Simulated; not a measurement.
# K3Au3Sb2, PBE: a self-consistent calculation at fixed positions

Program: an electronic-structure code (development build), plane waves with its own PAW datasets. The cell is strained, with displaced atoms. It was generated, and needn't be a real material.

## Input

Lengths are in Å, energies in eV and positions fractional. Keys for the starting density, mixing and convergence are left out.

```yaml
crystal:
  lattice:
    - [6.212032, 0.04542, 0.0466]
    - [-3.066681, 5.356155, -0.121044]
    - [-3.038971, 1.639619, 7.190358]
  atoms:
    - { symbol: K, position: [0.495801, 0.490537, 0.503671] }
    - { symbol: Au, position: [0.509626, 0.981026, 0.028423] }
    - { symbol: Au, position: [0.996706, 0.504711, 0.003873] }
    - { symbol: Au, position: [0.521742, 0.517601, 0.001476] }
    - { symbol: Sb, position: [0.238263, 0.775158, 0.724794] }
    - { symbol: Sb, position: [0.749774, 0.24642, 0.279057] }
    - { symbol: K, position: [0.093954, 0.94227, 0.240356] }
    - { symbol: K, position: [0.94386, 0.078241, 0.768005] }
kpoints:
  mp_grid: { grid: [4, 4, 3], shift: [0.0, 0.0, 0.0] }
magnetization:
  spin_polarized: false
scf:
  occupations: { method: fermi_dirac }
  lower_state_search: "off"
hamiltonian:
  pseudopotentials: { kind: paw }
  xc: pbe
basis:
  ecutwfc: 420
```

## Result

- Free energy: -57033.8590 eV per cell, -7129.2324 eV per atom (its zero depends on the PAW datasets)
- Energy extrapolated to zero smearing: -57033.8578 eV per cell
- Valence electrons: 114
- k-points at the start of the run: 26
- Spin: not polarised

Electrons near each atom are the smooth valence density's integral over a sphere (radii in Å: K 1.40, Au 1.40, Sb 1.40). The spheres may overlap, only waves up to 11 Å⁻¹ are summed, and the values aren't ionic charges.

| Atom | Electrons |
|---|---|
| K 1 | 7.80 |
| Au 2 | 17.89 |
| Au 3 | 17.82 |
| Au 4 | 17.81 |
| Sb 5 | 13.18 |
| Sb 6 | 13.26 |
| K 7 | 7.85 |
| K 8 | 7.85 |

Long-wave Fourier components of the smooth valence density, as its integral over the cell times exp(-iG·r), in electrons:

| h k l | d, Å | Re | Im |
|---|---|---|---|
| 0 0 1 | 7.242 | 40.9 | -3.46 |
| 0 1 0 | 5.263 | -8.06 | 2.77 |
| 1 0 0 | 5.247 | -9.52 | 1.83 |
| 1 -1 -1 | 5.152 | -10.2 | -1.57 |
| 1 -1 0 | 4.855 | -23.7 | -1.59 |
| 1 0 -1 | 4.855 | -25.2 | -0.67 |
| 0 1 1 | 4.750 | -25.6 | 3.31 |
| 0 1 -1 | 3.892 | 7.98 | 5.17 |
| 1 0 1 | 3.825 | 8.83 | 6.54 |
| 1 -1 -2 | 3.751 | 6.95 | -1.20 |
| 0 0 2 | 3.621 | 14.6 | -4.86 |
| 1 -1 1 | 3.424 | -20.0 | 5.26 |
| 1 0 -2 | 3.397 | -20.7 | -0.81 |
| 0 1 2 | 3.321 | -22.5 | 0.14 |

This state isn't known to be the ground state.
